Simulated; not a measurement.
# Na4Mg2Sb2, PBE with spin-orbit coupling: a self-consistent calculation at fixed positions

Program: an electronic-structure code (development build), plane waves with its own PAW datasets. The cell is a known structure type with other elements put in, then strained and with its atoms displaced. It was generated, and needn't be a real material.

## Input

Lengths are in Å, energies in eV and positions fractional. Keys for the starting density, mixing and convergence are left out.

```yaml
crystal:
  lattice:
    - [5.133806, -0.080927, 0.141907]
    - [-2.636987, 4.256105, -0.064749]
    - [0.283753, 0.014327, 9.938099]
  atoms:
    - { symbol: Na, position: [0.366483, 0.681852, 0.568307] }
    - { symbol: Na, position: [0.640605, 0.339819, 0.078956] }
    - { symbol: Na, position: [0.319174, 0.630263, 0.923587] }
    - { symbol: Na, position: [0.636246, 0.295541, 0.425431] }
    - { symbol: Mg, position: [0.021657, 0.002537, 0.259809] }
    - { symbol: Mg, position: [0.010052, 0.019858, 0.740623] }
    - { symbol: Sb, position: [0.346983, 0.681466, 0.257659] }
    - { symbol: Sb, position: [0.629502, 0.339431, 0.754599] }
kpoints:
  mp_grid: { grid: [4, 4, 2], shift: [0.0, 0.5, 0.0] }
magnetization:
  noncollinear: true
  spin_orbit: true
scf:
  occupations: { method: fermi_dirac }
hamiltonian:
  pseudopotentials: { kind: paw_fr }
  xc: pbe
basis:
  ecutwfc: 420
```

## Result

- Free energy: -22769.0810 eV per cell, -2846.1351 eV per atom (its zero depends on the PAW datasets)
- Energy extrapolated to zero smearing: -22769.0197 eV per cell
- Valence electrons: 86
- k-points at the start of the run: 16
- Spin: spinor wavefunctions, with every site's spin moment under 0.01 μB

Electrons near each atom are the smooth valence density's integral over a sphere (radii in Å: Na 1.40, Mg 1.40, Sb 1.40). The spheres may overlap, only waves up to 11 Å⁻¹ are summed, and the values aren't ionic charges.

| Atom | Electrons |
|---|---|
| Na 1 | 8.28 |
| Na 2 | 8.28 |
| Na 3 | 8.28 |
| Na 4 | 8.29 |
| Mg 5 | 8.86 |
| Mg 6 | 8.89 |
| Sb 7 | 13.19 |
| Sb 8 | 13.20 |

Long-wave Fourier components of the smooth valence density, as its integral over the cell times exp(-iG·r), in electrons:

| h k l | d, Å | Re | Im |
|---|---|---|---|
| 0 0 1 | 9.926 | -1.74 | -0.41 |
| 0 0 2 | 4.963 | -22.6 | 2.16 |
| 1 -1 0 | 4.444 | -4.63 | -1.31 |
| 1 0 0 | 4.317 | -16.0 | -3.61 |
| 0 1 0 | 4.214 | -8.90 | -1.66 |
| 1 -1 1 | 4.128 | 7.74 | 1.86 |
| 1 0 1 | 4.033 | -5.95 | -0.43 |
| 1 -1 -1 | 3.987 | -5.55 | -4.70 |
| 1 0 -1 | 3.889 | 7.71 | 0.14 |
| 0 1 1 | 3.885 | 4.37 | -3.25 |
| 0 1 -1 | 3.873 | -12.6 | 0.94 |
| 1 -1 2 | 3.390 | -15.3 | 0.46 |
| 1 0 2 | 3.340 | -10.2 | 1.65 |
| 0 0 3 | 3.309 | 1.56 | -0.30 |

This state isn't known to be the ground state.
